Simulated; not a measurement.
# Br8Pd2Ag4, r2SCAN: a self-consistent calculation at fixed positions

Program: an electronic-structure code (development build), plane waves with its own PAW datasets. The cell is a known structure type with other elements put in, at an estimated volume. It was generated, and needn't be a real material.

## Input

Lengths are in Å, energies in eV and positions fractional. Keys for the starting density, mixing and convergence are left out.

```yaml
crystal:
  lattice:
    - [5.269365, 4.205359, 0.0]
    - [5.269365, -4.205359, 0.0]
    - [0.0, 0.0, -8.438924]
  atoms:
    - { symbol: Br, position: [0.7716, 0.7716, 0.0] }
    - { symbol: Br, position: [0.7284, 0.7284, 0.5] }
    - { symbol: Br, position: [0.2284, 0.2284, 0.0] }
    - { symbol: Br, position: [0.2716, 0.2716, 0.5] }
    - { symbol: Pd, position: [0.0, 0.0, 0.0] }
    - { symbol: Pd, position: [0.5, 0.5, 0.5] }
    - { symbol: Ag, position: [0.9777, 0.5223, 0.75] }
    - { symbol: Ag, position: [0.5223, 0.9777, 0.25] }
    - { symbol: Ag, position: [0.0223, 0.4777, 0.25] }
    - { symbol: Ag, position: [0.4777, 0.0223, 0.75] }
    - { symbol: Br, position: [0.815, 0.185, 0.794] }
    - { symbol: Br, position: [0.685, 0.315, 0.294] }
    - { symbol: Br, position: [0.185, 0.815, 0.206] }
    - { symbol: Br, position: [0.315, 0.685, 0.706] }
kpoints:
  mp_grid: { grid: [3, 3, 2], shift: [0.5, 0.5, 0.5] }
magnetization:
  spin_polarized: false
scf:
  occupations: { method: fermi_dirac }
  lower_state_search: "off"
hamiltonian:
  pseudopotentials: { kind: paw }
  xc: r2scan
basis:
  ecutwfc: 500
```

## Result

- Free energy: -66735.8725 eV per cell, -4766.8480 eV per atom (its zero depends on the PAW datasets)
- Energy extrapolated to zero smearing: -66735.8719 eV per cell
- Valence electrons: 168
- k-points at the start of the run: 4
- Spin: not polarised

Electrons near each atom are the smooth valence density's integral over a sphere (radii in Å: Br 1.40, Pd 1.40, Ag 1.40). The spheres may overlap, only waves up to 11 Å⁻¹ are summed, and the values aren't ionic charges.

| Atom | Electrons |
|---|---|
| Br 1 | 6.15 |
| Br 2 | 6.15 |
| Br 3 | 6.15 |
| Br 4 | 6.15 |
| Pd 5 | 17.53 |
| Pd 6 | 17.53 |
| Ag 7 | 17.87 |
| Ag 8 | 17.87 |
| Ag 9 | 17.87 |
| Ag 10 | 17.87 |
| Br 11 | 6.21 |
| Br 12 | 6.21 |
| Br 13 | 6.21 |
| Br 14 | 6.21 |

Long-wave Fourier components of the smooth valence density, as its integral over the cell times exp(-iG·r), in electrons:

| h k l | d, Å | Re | Im |
|---|---|---|---|
| 1 1 0 | 5.269 | -33.9 | 0.00 |
| 0 1 1 | 5.186 | 35.6 | 0.00 |
| 0 1 -1 | 5.186 | 35.6 | 0.00 |
| 1 0 1 | 5.186 | 35.6 | 0.00 |
| 1 0 -1 | 5.186 | 35.6 | 0.00 |
| 0 0 2 | 4.220 | -29.9 | 0.00 |
| 1 -1 0 | 4.205 | -24.5 | 0.00 |
| 1 -1 1 | 3.764 | 4.85 | 0.00 |
| 1 -1 -1 | 3.764 | -4.85 | 0.00 |
| 0 1 2 | 3.551 | 7.16 | 0.00 |
| 0 1 -2 | 3.551 | -7.16 | 0.00 |
| 1 0 2 | 3.551 | -7.16 | 0.00 |
| 1 0 -2 | 3.551 | 7.16 | 0.00 |
| 1 1 2 | 3.294 | 54.6 | 0.00 |

This state isn't known to be the ground state.
